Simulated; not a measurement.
# Pr4Sn2S10, PBE: a self-consistent calculation at fixed positions

Program: an electronic-structure code (development build), plane waves with its own PAW datasets. The cell is strained, with displaced atoms. It was generated, and needn't be a real material.

## Input

Lengths are in Å, energies in eV and positions fractional. Keys for the starting density, mixing and convergence are left out.

```yaml
crystal:
  lattice:
    - [7.746999, 0.011431, 0.007554]
    - [0.016394, 11.096132, -0.008546]
    - [0.003812, -0.003007, 3.902157]
  atoms:
    - { symbol: Pr, position: [0.448322, 0.179156, 0.466949] }
    - { symbol: Pr, position: [0.528899, 0.808455, 0.479667] }
    - { symbol: Pr, position: [0.941222, 0.321158, 0.431928] }
    - { symbol: Pr, position: [0.069089, 0.67186, 0.520902] }
    - { symbol: Sn, position: [0.993472, 0.037571, 0.003352] }
    - { symbol: Sn, position: [0.491905, 0.487219, 0.004286] }
    - { symbol: S, position: [0.7991, 0.05838, 0.501595] }
    - { symbol: S, position: [0.174793, 0.923595, 0.480043] }
    - { symbol: S, position: [0.293989, 0.430885, 0.546127] }
    - { symbol: S, position: [0.681966, 0.565358, 0.483467] }
    - { symbol: S, position: [0.133346, 0.191601, 0.978038] }
    - { symbol: S, position: [0.872045, 0.796106, 0.045976] }
    - { symbol: S, position: [0.694038, 0.309092, 0.969663] }
    - { symbol: S, position: [0.374464, 0.717821, 0.967099] }
    - { symbol: S, position: [0.493196, 0.007748, 0.016227] }
    - { symbol: S, position: [0.989406, 0.488944, 0.988604] }
kpoints:
  mp_grid: { grid: [3, 2, 5], shift: [0.5, 0.0, 0.5] }
magnetization:
  spin_polarized: false
scf:
  occupations: { method: fermi_dirac }
  lower_state_search: "off"
hamiltonian:
  pseudopotentials: { kind: paw }
  xc: pbe
basis:
  ecutwfc: 420
```

## Result

- Free energy: -48823.6184 eV per cell, -3051.4761 eV per atom (its zero depends on the PAW datasets)
- Energy extrapolated to zero smearing: -48822.7313 eV per cell
- Valence electrons: 140
- k-points at the start of the run: 16
- Spin: not polarised

Electrons near each atom are the smooth valence density's integral over a sphere (radii in Å: Pr 1.40, Sn 1.40, S 1.32). The spheres may overlap, only waves up to 11 Å⁻¹ are summed, and the values aren't ionic charges.

| Atom | Electrons |
|---|---|
| Pr 1 | 10.40 |
| Pr 2 | 10.52 |
| Pr 3 | 10.54 |
| Pr 4 | 10.38 |
| Sn 5 | 12.67 |
| Sn 6 | 12.29 |
| S 7 | 5.39 |
| S 8 | 5.29 |
| S 9 | 5.37 |
| S 10 | 5.33 |
| S 11 | 5.80 |
| S 12 | 5.28 |
| S 13 | 5.46 |
| S 14 | 5.56 |
| S 15 | 5.38 |
| S 16 | 5.42 |

Long-wave Fourier components of the smooth valence density, as its integral over the cell times exp(-iG·r), in electrons:

| h k l | d, Å | Re | Im |
|---|---|---|---|
| 0 1 0 | 11.096 | -1.24 | -3.76 |
| 1 0 0 | 7.747 | 1.08 | -0.97 |
| 1 1 0 | 6.361 | 10.6 | -4.89 |
| 1 -1 0 | 6.343 | 3.69 | 3.94 |
| 0 2 0 | 5.548 | 3.44 | -3.00 |
| 1 2 0 | 4.517 | -3.89 | -2.95 |
| 1 -2 0 | 4.504 | 4.50 | 4.79 |
| 0 0 1 | 3.902 | -2.36 | -4.16 |
| 2 0 0 | 3.873 | 36.2 | 3.45 |
| 0 3 0 | 3.699 | -1.95 | -12.1 |
| 0 1 -1 | 3.683 | 2.51 | -2.13 |
| 0 1 1 | 3.679 | -1.44 | -6.35 |
| 2 1 0 | 3.660 | 8.54 | 1.28 |
| 2 -1 0 | 3.654 | -5.93 | 0.93 |

This state isn't known to be the ground state.
